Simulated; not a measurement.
# In2Ge2, PBEsol: a self-consistent calculation at fixed positions

Program: an electronic-structure code (development build), plane waves with its own PAW datasets. The cell is a known structure type with other elements put in, then strained and with its atoms displaced. It was generated, and needn't be a real material.

## Input

Lengths are in Å, energies in eV and positions fractional. Keys for the starting density, mixing and convergence are left out.

```yaml
crystal:
  lattice:
    - [3.826532, -0.057317, -0.084111]
    - [-1.962904, 3.50388, 0.028661]
    - [-0.135535, -0.024922, 6.318781]
  atoms:
    - { symbol: In, position: [0.350401, 0.676093, 0.003609] }
    - { symbol: In, position: [0.709805, 0.342556, 0.494813] }
    - { symbol: Ge, position: [0.346275, 0.657148, 0.369272] }
    - { symbol: Ge, position: [0.65528, 0.302844, 0.879538] }
kpoints:
  mp_grid: { grid: [5, 5, 3], shift: [0.0, 0.5, 0.5] }
magnetization:
  spin_polarized: false
scf:
  occupations: { method: fermi_dirac, width: 0.0697 }
  lower_state_search: "off"
hamiltonian:
  pseudopotentials: { kind: paw }
  xc: pbesol
basis:
  ecutwfc: 420
```

## Result

- Free energy: -19554.2015 eV per cell, -4888.5504 eV per atom (its zero depends on the PAW datasets)
- Energy extrapolated to zero smearing: -19554.1882 eV per cell
- Valence electrons: 54
- k-points at the start of the run: 38
- Spin: not polarised

Electrons near each atom are the smooth valence density's integral over a sphere (radii in Å: In 1.40, Ge 1.40). The spheres may overlap, only waves up to 11 Å⁻¹ are summed, and the values aren't ionic charges.

| Atom | Electrons |
|---|---|
| In 1 | 12.02 |
| In 2 | 11.97 |
| Ge 3 | 13.49 |
| Ge 4 | 13.38 |

Long-wave Fourier components of the smooth valence density, as its integral over the cell times exp(-iG·r), in electrons:

| h k l | d, Å | Re | Im |
|---|---|---|---|
| 0 0 1 | 6.314 | 0.59 | -1.19 |
| 0 1 0 | 3.474 | -17.7 | -0.65 |
| 1 -1 0 | 3.392 | -19.5 | 2.58 |
| 1 0 0 | 3.308 | -18.4 | 1.36 |
| 0 0 2 | 3.157 | 15.6 | 20.1 |
| 0 1 -1 | 3.055 | -10.1 | -1.03 |
| 0 1 1 | 3.033 | 14.4 | 2.88 |
| 1 -1 -1 | 3.032 | -12.1 | 1.67 |
| 1 0 -1 | 2.982 | 8.46 | -2.55 |
| 1 -1 1 | 2.946 | 11.6 | -0.64 |
| 1 0 1 | 2.881 | -13.7 | -1.45 |
| 1 -1 -2 | 2.352 | -6.15 | 8.10 |
| 0 1 -2 | 2.347 | -7.09 | 6.68 |
| 1 0 -2 | 2.333 | -4.13 | 11.0 |

This state isn't known to be the ground state.
